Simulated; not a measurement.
# Pd6Mn2, PBE: a self-consistent calculation at fixed positions

Program: an electronic-structure code (development build), plane waves with its own PAW datasets. The cell is disordered. It was generated, and needn't be a real material.

## Input

Lengths are in Å, energies in eV and positions fractional. Keys for the starting density, mixing and convergence are left out.

```yaml
crystal:
  lattice:
    - [5.830883, -0.337473, -0.505911]
    - [0.733543, 4.799198, -0.907342]
    - [0.359034, 0.140922, 4.165251]
  atoms:
    - { symbol: Pd, position: [0.160009, 0.219071, 0.071251] }
    - { symbol: Pd, position: [0.555711, 0.830361, 0.033908] }
    - { symbol: Pd, position: [0.207082, 0.566625, 0.597802] }
    - { symbol: Pd, position: [0.610016, 0.329419, 0.104482] }
    - { symbol: Pd, position: [0.972004, 0.690883, 0.101177] }
    - { symbol: Pd, position: [0.780638, 0.485221, 0.624722] }
    - { symbol: Mn, position: [0.443677, 0.115706, 0.597567] }
    - { symbol: Mn, position: [0.024998, 0.039195, 0.547171] }
kpoints:
  mp_grid: { grid: [3, 4, 4], shift: [0.5, 0.5, 0.0] }
magnetization:
  spin_polarized: false
scf:
  occupations: { method: fermi_dirac }
  lower_state_search: "off"
hamiltonian:
  pseudopotentials: { kind: paw }
  xc: pbe
basis:
  ecutwfc: 420
```

## Result

- Free energy: -49629.7396 eV per cell, -6203.7175 eV per atom (its zero depends on the PAW datasets)
- Energy extrapolated to zero smearing: -49629.5053 eV per cell
- Valence electrons: 138
- k-points at the start of the run: 24
- Spin: not polarised

Electrons near each atom are the smooth valence density's integral over a sphere (radii in Å: Pd 1.40, Mn 1.40). The spheres may overlap, only waves up to 11 Å⁻¹ are summed, and the values aren't ionic charges.

| Atom | Electrons |
|---|---|
| Pd 1 | 17.55 |
| Pd 2 | 17.52 |
| Pd 3 | 17.49 |
| Pd 4 | 17.58 |
| Pd 5 | 17.68 |
| Pd 6 | 17.65 |
| Mn 7 | 14.60 |
| Mn 8 | 14.69 |

Long-wave Fourier components of the smooth valence density, as its integral over the cell times exp(-iG·r), in electrons:

| h k l | d, Å | Re | Im |
|---|---|---|---|
| 1 0 0 | 5.828 | 4.91 | -1.55 |
| 0 1 0 | 4.863 | -9.25 | -7.71 |
| 0 0 1 | 4.143 | 6.06 | 2.52 |
| 1 1 0 | 3.950 | -14.2 | -2.09 |
| 1 -1 0 | 3.550 | -0.89 | -19.5 |
| 1 0 1 | 3.397 | -6.16 | 7.83 |
| 0 1 -1 | 3.393 | 0.96 | 9.18 |
| 1 0 -1 | 3.357 | -13.2 | 9.77 |
| 1 1 -1 | 3.020 | -18.4 | -3.48 |
| 0 1 1 | 2.959 | 0.86 | 2.08 |
| 2 0 0 | 2.914 | 13.7 | -22.9 |
| 1 -1 1 | 2.853 | 4.91 | -3.72 |
| 1 1 1 | 2.722 | -9.42 | -3.42 |
| 2 1 0 | 2.628 | 20.5 | 10.1 |

This state isn't known to be the ground state.
